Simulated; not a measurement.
# NaF2HScRu, r2SCAN: a self-consistent calculation at fixed positions

Program: an electronic-structure code (development build), plane waves with its own PAW datasets. The cell is a stack of two films. It was generated, and needn't be a real material.

## Input

Lengths are in Å, energies in eV and positions fractional. Keys for the starting density, mixing and convergence are left out.

```yaml
crystal:
  lattice:
    - [3.234303, 0.006643, 0.000986]
    - [-0.839787, 3.041295, -0.006291]
    - [0.002537, -0.016686, 8.36533]
  atoms:
    - { symbol: Na, position: [0.460435, 0.775695, 0.205726] }
    - { symbol: F, position: [0.11138, 0.093591, 0.347805] }
    - { symbol: F, position: [0.781693, 0.442262, 0.069635] }
    - { symbol: H, position: [0.127236, 0.092782, 0.496392] }
    - { symbol: Sc, position: [0.534041, 0.444742, 0.856989] }
    - { symbol: Ru, position: [0.014753, 0.956131, 0.675165] }
kpoints:
  mp_grid: { grid: [6, 6, 2], shift: [0.0, 0.5, 0.5] }
magnetization:
  spin_polarized: false
scf:
  occupations: { method: fermi_dirac }
  lower_state_search: "off"
hamiltonian:
  pseudopotentials: { kind: paw }
  xc: r2scan
basis:
  ecutwfc: 500
```

## Result

- Free energy: -11157.3294 eV per cell, -1859.5549 eV per atom (its zero depends on the PAW datasets)
- Energy extrapolated to zero smearing: -11157.3085 eV per cell
- Valence electrons: 51
- k-points at the start of the run: 36
- Spin: not polarised

Electrons near each atom are the smooth valence density's integral over a sphere (radii in Å: Na 1.40, F 0.96, H 0.66, Sc 1.40, Ru 1.40). The spheres may overlap, only waves up to 11 Å⁻¹ are summed, and the values aren't ionic charges.

| Atom | Electrons |
|---|---|
| Na 1 | 8.62 |
| F 2 | 6.74 |
| F 3 | 6.79 |
| H 4 | 0.74 |
| Sc 5 | 10.04 |
| Ru 6 | 15.30 |

Long-wave Fourier components of the smooth valence density, as its integral over the cell times exp(-iG·r), in electrons:

| h k l | d, Å | Re | Im |
|---|---|---|---|
| 0 0 1 | 8.365 | 3.03 | 4.58 |
| 0 0 2 | 4.183 | -13.0 | -4.89 |
| 1 0 0 | 3.119 | 2.83 | 0.28 |
| 0 1 0 | 3.043 | 4.43 | 1.68 |
| 1 0 -1 | 2.923 | -9.14 | 2.13 |
| 1 0 1 | 2.922 | -13.8 | 14.0 |
| 0 1 -1 | 2.863 | -17.3 | -1.37 |
| 0 1 1 | 2.856 | -12.5 | 0.66 |
| 0 0 3 | 2.788 | 4.50 | -1.30 |
| 1 -1 0 | 2.539 | 12.5 | -5.09 |
| 1 0 -2 | 2.501 | -3.03 | 10.9 |
| 1 0 2 | 2.500 | 5.42 | -0.14 |
| 0 1 -2 | 2.465 | -16.1 | -2.34 |
| 0 1 2 | 2.456 | -0.31 | -10.5 |

This state isn't known to be the ground state.
